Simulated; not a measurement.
# Bi4Au8, PBE: a self-consistent calculation at fixed positions

Program: an electronic-structure code (development build), plane waves with its own PAW datasets. The cell is strained, with displaced atoms. It was generated, and needn't be a real material.

## Input

Lengths are in Å, energies in eV and positions fractional. Keys for the starting density, mixing and convergence are left out.

```yaml
crystal:
  lattice:
    - [-7.984819, 3.83034, 3.892894]
    - [3.993511, 0.056833, 3.838264]
    - [4.031573, 3.889897, 0.01877]
  atoms:
    - { symbol: Bi, position: [0.034872, 0.976666, 0.075817] }
    - { symbol: Bi, position: [0.475307, 0.502871, 0.44685] }
    - { symbol: Bi, position: [0.119446, 0.415578, 0.363087] }
    - { symbol: Bi, position: [0.626082, 0.915837, 0.870624] }
    - { symbol: Au, position: [0.323537, 0.931454, 0.95122] }
    - { symbol: Au, position: [0.785244, 0.503751, 0.346113] }
    - { symbol: Au, position: [0.082212, 0.711293, 0.712574] }
    - { symbol: Au, position: [0.559214, 0.135924, 0.179704] }
    - { symbol: Au, position: [0.303848, 0.928569, 0.394985] }
    - { symbol: Au, position: [0.833788, 0.457372, 0.95378] }
    - { symbol: Au, position: [0.343728, 0.514433, 0.863952] }
    - { symbol: Au, position: [0.791733, 0.939745, 0.443109] }
kpoints:
  mp_grid: { grid: [2, 4, 4], shift: [0.0, 0.0, 0.0] }
magnetization:
  spin_polarized: false
scf:
  occupations: { method: fermi_dirac, width: 0.0162 }
  lower_state_search: "off"
hamiltonian:
  pseudopotentials: { kind: paw }
  xc: pbe
basis:
  ecutwfc: 420
```

## Result

- Free energy: -154777.0115 eV per cell, -12898.0843 eV per atom (its zero depends on the PAW datasets)
- Energy extrapolated to zero smearing: -154777.0093 eV per cell
- Valence electrons: 212
- k-points at the start of the run: 20
- Spin: not polarised

Electrons near each atom are the smooth valence density's integral over a sphere (radii in Å: Bi 1.40, Au 1.40). The spheres may overlap, only waves up to 11 Å⁻¹ are summed, and the values aren't ionic charges.

| Atom | Electrons |
|---|---|
| Bi 1 | 12.88 |
| Bi 2 | 12.84 |
| Bi 3 | 12.87 |
| Bi 4 | 12.82 |
| Au 5 | 18.23 |
| Au 6 | 17.99 |
| Au 7 | 17.97 |
| Au 8 | 18.17 |
| Au 9 | 18.25 |
| Au 10 | 17.99 |
| Au 11 | 18.10 |
| Au 12 | 18.02 |

Long-wave Fourier components of the smooth valence density, as its integral over the cell times exp(-iG·r), in electrons:

| h k l | d, Å | Re | Im |
|---|---|---|---|
| 1 0 0 | 9.024 | -7.15 | -4.57 |
| 1 -1 -1 | 4.813 | -4.27 | -9.32 |
| 0 0 1 | 4.671 | 6.95 | -14.8 |
| 0 1 0 | 4.627 | 2.83 | 21.5 |
| 0 1 1 | 4.542 | -16.1 | -19.5 |
| 2 0 0 | 4.512 | -21.3 | 16.4 |
| 1 0 -1 | 4.511 | -23.9 | -11.1 |
| 1 -1 0 | 4.454 | -28.6 | -19.2 |
| 2 -1 -1 | 4.002 | -1.46 | -4.91 |
| 1 0 1 | 3.860 | 10.8 | -0.22 |
| 1 1 0 | 3.847 | 0.80 | 1.75 |
| 2 0 -1 | 3.604 | 11.7 | 2.94 |
| 1 1 1 | 3.573 | -15.0 | -3.70 |
| 2 -1 0 | 3.566 | 3.64 | -4.74 |

This state isn't known to be the ground state.
